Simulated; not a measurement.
# Pt4Ho2, PBE: a self-consistent calculation at fixed positions

Program: an electronic-structure code (development build), plane waves with its own PAW datasets. The cell matches entry 1523545 of the Crystallography Open Database, at 1.021 times its volume per atom.

## Input

Lengths are in Å, energies in eV and positions fractional. Keys for the starting density, mixing and convergence are left out.

```yaml
crystal:
  lattice:
    - [0.0, 3.821722, 3.821722]
    - [3.821722, 0.0, 3.821722]
    - [3.821722, 3.821722, 0.0]
  atoms:
    - { symbol: Pt, position: [0.625, 0.625, 0.625] }
    - { symbol: Pt, position: [0.125, 0.625, 0.625] }
    - { symbol: Pt, position: [0.625, 0.625, 0.125] }
    - { symbol: Pt, position: [0.625, 0.125, 0.625] }
    - { symbol: Ho, position: [0.0, 0.0, 0.0] }
    - { symbol: Ho, position: [0.25, 0.25, 0.25] }
kpoints:
  mp_grid: { grid: [4, 4, 4], shift: [0.0, 0.0, 0.0] }
magnetization:
  spin_polarized: false
scf:
  occupations: { method: fermi_dirac }
  lower_state_search: "off"
hamiltonian:
  pseudopotentials: { kind: paw }
  xc: pbe
basis:
  ecutwfc: 420
```

## Result

- Free energy: -72732.4945 eV per cell, -12122.0824 eV per atom (its zero depends on the PAW datasets)
- Energy extrapolated to zero smearing: -72731.7661 eV per cell
- Valence electrons: 114
- k-points at the start of the run: 8
- Spin: not polarised

Electrons near each atom are the smooth valence density's integral over a sphere (radii in Å: Pt 1.40, Ho 1.40). The spheres may overlap, only waves up to 11 Å⁻¹ are summed, and the values aren't ionic charges.

| Atom | Electrons |
|---|---|
| Pt 1 | 17.12 |
| Pt 2 | 17.12 |
| Pt 3 | 17.12 |
| Pt 4 | 17.12 |
| Ho 5 | 18.99 |
| Ho 6 | 18.99 |

Long-wave Fourier components of the smooth valence density, as its integral over the cell times exp(-iG·r), in electrons:

| h k l | d, Å | Re | Im |
|---|---|---|---|
| 0 1 0 | 4.413 | -3.29 | 3.29 |
| 1 0 0 | 4.413 | -3.29 | 3.29 |
| 1 1 1 | 4.413 | -3.29 | -3.29 |
| 0 0 1 | 4.413 | -3.29 | 3.29 |
| 0 1 -1 | 2.702 | 25.0 | 0.00 |
| 1 0 -1 | 2.702 | 25.0 | 0.00 |
| 1 2 1 | 2.702 | 25.0 | 0.00 |
| 1 -1 0 | 2.702 | 25.0 | 0.00 |
| 2 1 1 | 2.702 | 25.0 | 0.00 |
| 1 1 2 | 2.702 | 25.0 | 0.00 |
| 1 2 0 | 2.305 | 22.3 | 22.3 |
| 2 1 0 | 2.305 | 22.3 | 22.3 |
| 2 2 1 | 2.305 | 22.3 | -22.3 |
| 0 2 1 | 2.305 | 22.3 | 22.3 |

This state isn't known to be the ground state.
